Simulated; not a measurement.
# CdCrF6, r2SCAN with spin-orbit coupling: a self-consistent calculation at fixed positions

Program: an electronic-structure code (development build), plane waves with its own PAW datasets. The cell is strained, with displaced atoms. It was generated, and needn't be a real material.

## Input

Lengths are in Å, energies in eV and positions fractional. Keys for the starting density, mixing and convergence are left out.

```yaml
crystal:
  lattice:
    - [2.56425, 4.46298, -0.005128]
    - [-2.589907, 4.477793, -0.019408]
    - [0.021588, -2.993188, 4.859744]
  atoms:
    - { symbol: Cd, position: [0.5203, 0.495483, 0.497977] }
    - { symbol: Cr, position: [0.999818, 0.980207, 0.99849], spin: 3, spin_axis: [-0.32597, -0.35855, 0.87475] }
    - { symbol: F, position: [0.202986, 0.641107, 0.769014] }
    - { symbol: F, position: [0.92302, 0.218874, 0.751282] }
    - { symbol: F, position: [0.634223, 0.92377, 0.779612] }
    - { symbol: F, position: [0.774196, 0.376244, 0.228037] }
    - { symbol: F, position: [0.081815, 0.787346, 0.231618] }
    - { symbol: F, position: [0.376141, 0.086767, 0.242864] }
kpoints:
  mp_grid: { grid: [4, 4, 4], shift: [0.0, 0.5, 0.0] }
magnetization:
  noncollinear: true
  spin_orbit: true
scf:
  occupations: { method: fermi_dirac, width: 0.0944 }
hamiltonian:
  pseudopotentials: { kind: paw_fr }
  xc: r2scan
basis:
  ecutwfc: 500
```

## Result

- Free energy: -16503.3340 eV per cell, -2062.9167 eV per atom (its zero depends on the PAW datasets)
- Energy extrapolated to zero smearing: -16503.3250 eV per cell
- Valence electrons: 76
- k-points at the start of the run: 64
- Spin: spinor wavefunctions
- Total spin moment of the cell: about (-0.7, -0.7, 1.8) μB

Electrons near each atom are the smooth valence density's integral over a sphere (radii in Å: Cd 1.40, Cr 1.40, F 0.96). The spheres may overlap, only waves up to 11 Å⁻¹ are summed, and the values aren't ionic charges. The spin moments are the program's own, under a smooth weight round each atom that overlaps its neighbours', so an atom can show some of a neighbour's spin and they needn't add up to the total.

| Atom | Electrons | Spin moment (x, y, z), μB |
|---|---|---|
| Cd 1 | 18.56 | 0.00, 0.00, 0.00 |
| Cr 2 | 14.50 | -0.59, -0.66, 1.60 |
| F 3 | 6.73 | -0.05, -0.06, 0.14 |
| F 4 | 6.70 | -0.02, -0.02, 0.04 |
| F 5 | 6.74 | -0.05, -0.06, 0.14 |
| F 6 | 6.72 | -0.03, -0.03, 0.07 |
| F 7 | 6.73 | -0.06, -0.06, 0.15 |
| F 8 | 6.70 | -0.03, -0.03, 0.07 |

Long-wave Fourier components of the smooth valence density, as its integral over the cell times exp(-iG·r), in electrons:

| h k l | d, Å | Re | Im |
|---|---|---|---|
| 0 0 1 | 4.851 | -1.37 | -0.17 |
| 1 1 -1 | 4.280 | -0.67 | 3.86 |
| 0 1 0 | 4.270 | -0.04 | 0.82 |
| 1 0 0 | 4.262 | 0.13 | 2.40 |
| 0 1 -1 | 3.825 | 28.7 | 2.05 |
| 1 1 0 | 3.800 | 28.5 | 0.31 |
| 1 0 -1 | 3.796 | 28.1 | -3.14 |
| 1 1 -2 | 2.829 | 20.6 | 1.31 |
| 1 0 1 | 2.821 | 19.1 | 0.21 |
| 0 1 1 | 2.813 | 19.2 | 2.89 |
| 1 2 -1 | 2.586 | 5.93 | 2.06 |
| 1 -1 0 | 2.577 | 6.22 | -4.01 |
| 2 1 -1 | 2.574 | 6.08 | -1.57 |
| 0 1 -2 | 2.449 | -5.90 | -0.11 |

This state isn't known to be the ground state.
